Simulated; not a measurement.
# CdP2K4, a composed functional: a self-consistent calculation at fixed positions

Program: an electronic-structure code (development build), plane waves with its own PAW datasets. The cell is a known structure type with other elements put in, at an estimated volume. It was generated, and needn't be a real material.

## Input

Lengths are in Å, energies in eV and positions fractional. Keys for the starting density, mixing and convergence are left out.

```yaml
crystal:
  lattice:
    - [5.819348, 0.0, 0.0]
    - [-2.909674, 5.039705, 0.0]
    - [0.0, -3.3598, 8.938956]
  atoms:
    - { symbol: Cd, position: [0.0, 0.0, 0.0] }
    - { symbol: P, position: [0.0845, 0.169, 0.2535] }
    - { symbol: P, position: [0.9155, 0.831, 0.7465] }
    - { symbol: K, position: [0.3894, 0.7788, 0.1682] }
    - { symbol: K, position: [0.6106, 0.2212, 0.8318] }
    - { symbol: K, position: [0.2086, 0.4172, 0.6258] }
    - { symbol: K, position: [0.7914, 0.5828, 0.3742] }
kpoints:
  mp_grid: { grid: [4, 4, 2], shift: [0.0, 0.0, 0.5] }
magnetization:
  spin_polarized: false
scf:
  occupations: { method: fermi_dirac }
  lower_state_search: "off"
hamiltonian:
  pseudopotentials: { kind: paw }
  xc: { exchange: r2scan, correlation: pbesol }
basis:
  ecutwfc: 500
```

## Result

- Free energy: -15986.7748 eV per cell, -2283.8250 eV per atom (its zero depends on the PAW datasets)
- Energy extrapolated to zero smearing: -15986.7747 eV per cell
- Valence electrons: 66
- k-points at the start of the run: 10
- Spin: not polarised

Electrons near each atom are the smooth valence density's integral over a sphere (radii in Å: Cd 1.40, P 1.39, K 1.40). The spheres may overlap, only waves up to 11 Å⁻¹ are summed, and the values aren't ionic charges.

| Atom | Electrons |
|---|---|
| Cd 1 | 19.07 |
| P 2 | 4.49 |
| P 3 | 4.49 |
| K 4 | 7.83 |
| K 5 | 7.83 |
| K 6 | 7.82 |
| K 7 | 7.82 |

Long-wave Fourier components of the smooth valence density, as its integral over the cell times exp(-iG·r), in electrons:

| h k l | d, Å | Re | Im |
|---|---|---|---|
| 0 0 1 | 8.939 | 15.3 | 0.00 |
| 0 1 -1 | 4.953 | 16.5 | 0.00 |
| 1 0 0 | 4.953 | 16.5 | 0.00 |
| 1 -1 0 | 4.953 | 16.5 | 0.00 |
| 0 1 0 | 4.718 | 10.9 | 0.00 |
| 1 0 -1 | 4.718 | 10.9 | 0.00 |
| 1 -1 1 | 4.718 | 10.9 | 0.00 |
| 0 0 2 | 4.470 | 2.23 | 0.00 |
| 0 1 -2 | 4.028 | 7.12 | 0.00 |
| 1 0 1 | 4.028 | 7.12 | 0.00 |
| 1 -1 -1 | 4.028 | 7.12 | 0.00 |
| 0 1 1 | 3.673 | 32.9 | 0.00 |
| 1 0 -2 | 3.673 | 32.9 | 0.00 |
| 1 -1 2 | 3.673 | 32.9 | 0.00 |

This state isn't known to be the ground state.
